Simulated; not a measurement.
# Tl4Na4, PBE: a self-consistent calculation at fixed positions

Program: an electronic-structure code (development build), plane waves with its own PAW datasets. The cell is strained, with displaced atoms. It was generated, and needn't be a real material.

## Input

Lengths are in Å, energies in eV and positions fractional. Keys for the starting density, mixing and convergence are left out.

```yaml
crystal:
  lattice:
    - [-7.536666, 3.808845, 3.770567]
    - [3.732573, 0.007496, 3.691551]
    - [3.739711, 3.751245, 0.000358]
  atoms:
    - { symbol: Tl, position: [0.24752, 0.707212, 0.869323] }
    - { symbol: Tl, position: [0.742416, 0.237432, 0.200072] }
    - { symbol: Tl, position: [0.397916, 0.185339, 0.145893] }
    - { symbol: Tl, position: [0.876236, 0.634322, 0.572638] }
    - { symbol: Na, position: [0.997463, 0.944963, 0.085887] }
    - { symbol: Na, position: [0.491054, 0.461742, 0.49108] }
    - { symbol: Na, position: [0.106484, 0.391225, 0.346991] }
    - { symbol: Na, position: [0.67262, 0.830711, 0.888639] }
kpoints:
  mp_grid: { grid: [2, 4, 4], shift: [0.5, 0.5, 0.0] }
magnetization:
  spin_polarized: false
scf:
  occupations: { method: fermi_dirac }
  lower_state_search: "off"
hamiltonian:
  pseudopotentials: { kind: paw }
  xc: pbe
basis:
  ecutwfc: 420
```

## Result

- Free energy: -51721.8687 eV per cell, -6465.2336 eV per atom (its zero depends on the PAW datasets)
- Energy extrapolated to zero smearing: -51721.8193 eV per cell
- Valence electrons: 88
- k-points at the start of the run: 16
- Spin: not polarised

Electrons near each atom are the smooth valence density's integral over a sphere (radii in Å: Tl 1.40, Na 1.40). The spheres may overlap, only waves up to 11 Å⁻¹ are summed, and the values aren't ionic charges.

| Atom | Electrons |
|---|---|
| Tl 1 | 11.31 |
| Tl 2 | 11.33 |
| Tl 3 | 11.33 |
| Tl 4 | 11.33 |
| Na 5 | 8.37 |
| Na 6 | 8.34 |
| Na 7 | 8.34 |
| Na 8 | 8.33 |

Long-wave Fourier components of the smooth valence density, as its integral over the cell times exp(-iG·r), in electrons:

| h k l | d, Å | Re | Im |
|---|---|---|---|
| 1 0 0 | 8.723 | 1.27 | 3.13 |
| 0 0 1 | 4.515 | 7.09 | -11.2 |
| 1 -1 -1 | 4.505 | -1.54 | 3.92 |
| 0 1 0 | 4.463 | -6.80 | 0.68 |
| 2 0 0 | 4.361 | -3.54 | 4.87 |
| 0 1 1 | 4.312 | -6.52 | -0.88 |
| 1 0 -1 | 4.311 | -3.12 | -3.46 |
| 1 -1 0 | 4.300 | 1.14 | -6.05 |
| 1 0 1 | 3.764 | -2.15 | -5.22 |
| 2 -1 -1 | 3.752 | 1.01 | 6.47 |
| 1 1 0 | 3.711 | -0.05 | 12.9 |
| 2 -1 0 | 3.445 | -2.46 | 5.14 |
| 1 1 1 | 3.438 | 11.5 | 1.54 |
| 2 0 -1 | 3.433 | -11.8 | 3.78 |

This state isn't known to be the ground state.
